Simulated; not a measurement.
# B2ErSr2F2Bi2S4, r2SCAN: a self-consistent calculation at fixed positions

Program: an electronic-structure code (development build), plane waves with its own PAW datasets. The cell is a stack of two films. It was generated, and needn't be a real material.

## Input

Lengths are in Å, energies in eV and positions fractional. Keys for the starting density, mixing and convergence are left out.

```yaml
crystal:
  lattice:
    - [3.675252, -0.022165, 0.004815]
    - [-0.02373, 3.908326, -0.025328]
    - [0.025457, -0.125092, 19.537362]
  atoms:
    - { symbol: B, position: [0.34879, 0.626761, 0.06314] }
    - { symbol: B, position: [0.844685, 0.625001, 0.104585] }
    - { symbol: Er, position: [0.839024, 0.122317, 0.020869] }
    - { symbol: Sr, position: [0.195645, 0.548623, 0.83052] }
    - { symbol: Sr, position: [0.70166, 0.051749, 0.658547] }
    - { symbol: F, position: [0.697621, 0.554939, 0.7433] }
    - { symbol: F, position: [0.187505, 0.051755, 0.745695] }
    - { symbol: Bi, position: [0.198017, 0.555744, 0.438539] }
    - { symbol: Bi, position: [0.70385, 0.061503, 0.228943] }
    - { symbol: S, position: [0.185254, 0.545714, 0.233921] }
    - { symbol: S, position: [0.687667, 0.060712, 0.432805] }
    - { symbol: S, position: [0.198264, 0.537426, 0.588756] }
    - { symbol: S, position: [0.717334, 0.064104, 0.899792] }
kpoints:
  mp_grid: { grid: [5, 5, 1], shift: [0.0, 0.5, 0.0] }
magnetization:
  spin_polarized: false
scf:
  occupations: { method: fermi_dirac }
  lower_state_search: standard
hamiltonian:
  pseudopotentials: { kind: paw }
  xc: r2scan
basis:
  ecutwfc: 500
```

## Result

- Free energy: -49594.2983 eV per cell, -3814.9460 eV per atom (its zero depends on the PAW datasets)
- Energy extrapolated to zero smearing: -49594.0865 eV per cell
- Valence electrons: 116
- k-points at the start of the run: 13
- Spin: not polarised

Electrons near each atom are the smooth valence density's integral over a sphere (radii in Å: B 1.15, Er 1.40, Sr 1.40, F 0.96, Bi 1.40, S 1.32). The spheres may overlap, only waves up to 11 Å⁻¹ are summed, and the values aren't ionic charges.

| Atom | Electrons |
|---|---|
| B 1 | 2.46 |
| B 2 | 2.45 |
| Er 3 | 20.07 |
| Sr 4 | 8.04 |
| Sr 5 | 8.04 |
| F 6 | 6.75 |
| F 7 | 6.75 |
| Bi 8 | 12.68 |
| Bi 9 | 12.73 |
| S 10 | 5.40 |
| S 11 | 5.40 |
| S 12 | 5.24 |
| S 13 | 5.47 |

Long-wave Fourier components of the smooth valence density, as its integral over the cell times exp(-iG·r), in electrons:

| h k l | d, Å | Re | Im |
|---|---|---|---|
| 0 0 1 | 19.536 | 8.82 | 3.16 |
| 0 0 2 | 9.768 | -0.50 | -2.29 |
| 0 0 3 | 6.512 | 5.32 | -14.7 |
| 0 0 4 | 4.884 | 26.0 | 10.3 |
| 0 1 0 | 3.908 | 9.17 | -10.3 |
| 0 0 5 | 3.907 | 23.3 | -32.1 |
| 0 1 -1 | 3.841 | 17.8 | -7.74 |
| 0 1 1 | 3.822 | 14.1 | -15.2 |
| 1 0 0 | 3.675 | 9.83 | 14.4 |
| 0 1 -2 | 3.644 | 4.81 | 3.32 |
| 1 0 1 | 3.613 | 12.3 | 19.7 |
| 0 1 2 | 3.612 | -2.88 | -15.6 |
| 1 0 -1 | 3.610 | 1.33 | 19.3 |
| 1 0 2 | 3.442 | 22.0 | 3.60 |

This state isn't known to be the ground state.
